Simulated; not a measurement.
# Tl2F6SrMo, PBE: a self-consistent calculation at fixed positions

Program: an electronic-structure code (development build), plane waves with its own PAW datasets. The cell is a known structure type with other elements put in, at an estimated volume. It was generated, and needn't be a real material.

## Input

Lengths are in Å, energies in eV and positions fractional. Keys for the starting density, mixing and convergence are left out.

```yaml
crystal:
  lattice:
    - [0.0, 4.476822, 4.476822]
    - [4.476822, 0.0, 4.476822]
    - [4.476822, 4.476822, 0.0]
  atoms:
    - { symbol: Tl, position: [0.25, 0.25, 0.25] }
    - { symbol: Tl, position: [0.75, 0.75, 0.75] }
    - { symbol: F, position: [0.765, 0.235, 0.235] }
    - { symbol: F, position: [0.235, 0.765, 0.235] }
    - { symbol: F, position: [0.235, 0.765, 0.765] }
    - { symbol: F, position: [0.765, 0.235, 0.765] }
    - { symbol: F, position: [0.235, 0.235, 0.765] }
    - { symbol: F, position: [0.765, 0.765, 0.235] }
    - { symbol: Sr, position: [0.5, 0.5, 0.5] }
    - { symbol: Mo, position: [0.0, 0.0, 0.0] }
kpoints:
  mp_grid: { grid: [4, 4, 4], shift: [0.0, 0.0, 0.0] }
magnetization:
  spin_polarized: true
  magnetic_field: -13.26
scf:
  occupations: { method: fermi_dirac }
hamiltonian:
  pseudopotentials: { kind: paw }
  xc: pbe
basis:
  ecutwfc: 420
```

## Result

- Free energy: -36244.8074 eV per cell, -3624.4807 eV per atom (its zero depends on the PAW datasets)
- Energy extrapolated to zero smearing: -36244.7515 eV per cell
- Valence electrons: 92
- k-points at the start of the run: 8
- Spin: collinear
- Total spin moment of the cell: about -3.1 μB

Electrons near each atom are the smooth valence density's integral over a sphere (radii in Å: Tl 1.40, F 0.96, Sr 1.40, Mo 1.40). The spheres may overlap, only waves up to 11 Å⁻¹ are summed, and the values aren't ionic charges. The spin moments are the program's own, from other spheres that don't overlap.

| Atom | Electrons | Spin moment, μB |
|---|---|---|
| Tl 1 | 11.14 | -0.01 |
| Tl 2 | 11.14 | -0.01 |
| F 3 | 6.71 | -0.04 |
| F 4 | 6.71 | -0.04 |
| F 5 | 6.71 | -0.04 |
| F 6 | 6.71 | -0.04 |
| F 7 | 6.71 | -0.04 |
| F 8 | 6.71 | -0.04 |
| Sr 9 | 8.13 | 0.00 |
| Mo 10 | 12.55 | -1.70 |

Long-wave Fourier components of the smooth valence density, as its integral over the cell times exp(-iG·r), in electrons:

| h k l | d, Å | Re | Im |
|---|---|---|---|
| 0 0 1 | 5.169 | 7.40 | 0.00 |
| 0 1 0 | 5.169 | 7.40 | 0.00 |
| 1 0 0 | 5.169 | 7.40 | 0.00 |
| 1 1 1 | 5.169 | 7.40 | 0.00 |
| 0 1 1 | 4.477 | 10.9 | 0.00 |
| 1 0 1 | 4.477 | 10.9 | 0.00 |
| 1 1 0 | 4.477 | 10.9 | 0.00 |
| 0 1 -1 | 3.166 | 16.7 | 0.00 |
| 1 0 -1 | 3.166 | 16.7 | 0.00 |
| 1 1 2 | 3.166 | 16.7 | 0.00 |
| 1 2 1 | 3.166 | 16.7 | 0.00 |
| 1 -1 0 | 3.166 | 16.7 | 0.00 |
| 2 1 1 | 3.166 | 16.7 | 0.00 |
| 1 1 -1 | 2.700 | 1.81 | 0.00 |

This state isn't known to be the ground state.
